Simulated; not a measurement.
# La2GeMgO6, PBE: a self-consistent calculation at fixed positions

Program: an electronic-structure code (development build), plane waves with its own PAW datasets. The cell is strained, with displaced atoms. It was generated, and needn't be a real material.

## Input

Lengths are in Å, energies in eV and positions fractional. Keys for the starting density, mixing and convergence are left out.

```yaml
crystal:
  lattice:
    - [2.814318, 1.602083, 4.53599]
    - [-2.806735, 1.61808, 4.525558]
    - [0.017645, -3.245514, 4.539853]
  atoms:
    - { symbol: La, position: [0.763093, 0.739555, 0.755448] }
    - { symbol: Ge, position: [0.50139, 0.500322, 0.509] }
    - { symbol: Mg, position: [0.9899, 0.994355, 0.997249] }
    - { symbol: O, position: [0.686156, 0.254553, 0.789756] }
    - { symbol: O, position: [0.801245, 0.700876, 0.245502] }
    - { symbol: O, position: [0.25879, 0.79169, 0.698291] }
    - { symbol: O, position: [0.203197, 0.331508, 0.727529] }
    - { symbol: O, position: [0.734526, 0.208265, 0.335123] }
    - { symbol: O, position: [0.317191, 0.732333, 0.219926] }
    - { symbol: La, position: [0.243765, 0.243505, 0.247243] }
kpoints:
  mp_grid: { grid: [4, 4, 4], shift: [0.5, 0.0, 0.0] }
magnetization:
  spin_polarized: false
scf:
  occupations: { method: fermi_dirac }
  lower_state_search: "off"
hamiltonian:
  pseudopotentials: { kind: paw }
  xc: pbe
basis:
  ecutwfc: 420
```

## Result

- Free energy: -22136.4343 eV per cell, -2213.6434 eV per atom (its zero depends on the PAW datasets)
- Energy extrapolated to zero smearing: -22136.4343 eV per cell
- Valence electrons: 82
- k-points at the start of the run: 32
- Spin: not polarised

Electrons near each atom are the smooth valence density's integral over a sphere (radii in Å: La 1.40, Ge 1.40, Mg 1.40, O 0.95). The spheres may overlap, only waves up to 11 Å⁻¹ are summed, and the values aren't ionic charges.

| Atom | Electrons |
|---|---|
| La 1 | 8.15 |
| Ge 2 | 14.46 |
| Mg 3 | 9.76 |
| O 4 | 5.74 |
| O 5 | 5.72 |
| O 6 | 5.73 |
| O 7 | 5.74 |
| O 8 | 5.72 |
| O 9 | 5.71 |
| La 10 | 8.11 |

Long-wave Fourier components of the smooth valence density, as its integral over the cell times exp(-iG·r), in electrons:

| h k l | d, Å | Re | Im |
|---|---|---|---|
| 0 1 0 | 4.583 | -5.53 | 0.76 |
| 0 0 1 | 4.578 | -5.49 | 1.12 |
| 1 0 0 | 4.573 | -4.18 | 0.59 |
| 1 1 1 | 4.534 | -6.93 | 1.77 |
| 1 0 1 | 3.973 | 16.2 | 0.58 |
| 0 1 1 | 3.948 | 16.5 | 0.29 |
| 1 1 0 | 3.945 | 16.3 | 2.01 |
| 0 1 -1 | 2.812 | 13.6 | 2.60 |
| 1 -1 0 | 2.811 | 13.4 | 0.39 |
| 1 0 -1 | 2.798 | 14.2 | 0.69 |
| 1 1 2 | 2.790 | 15.6 | 2.05 |
| 2 1 1 | 2.787 | 15.7 | 0.47 |
| 1 2 1 | 2.783 | 15.3 | 3.06 |
| 1 -1 1 | 2.402 | -0.32 | -0.68 |

This state isn't known to be the ground state.
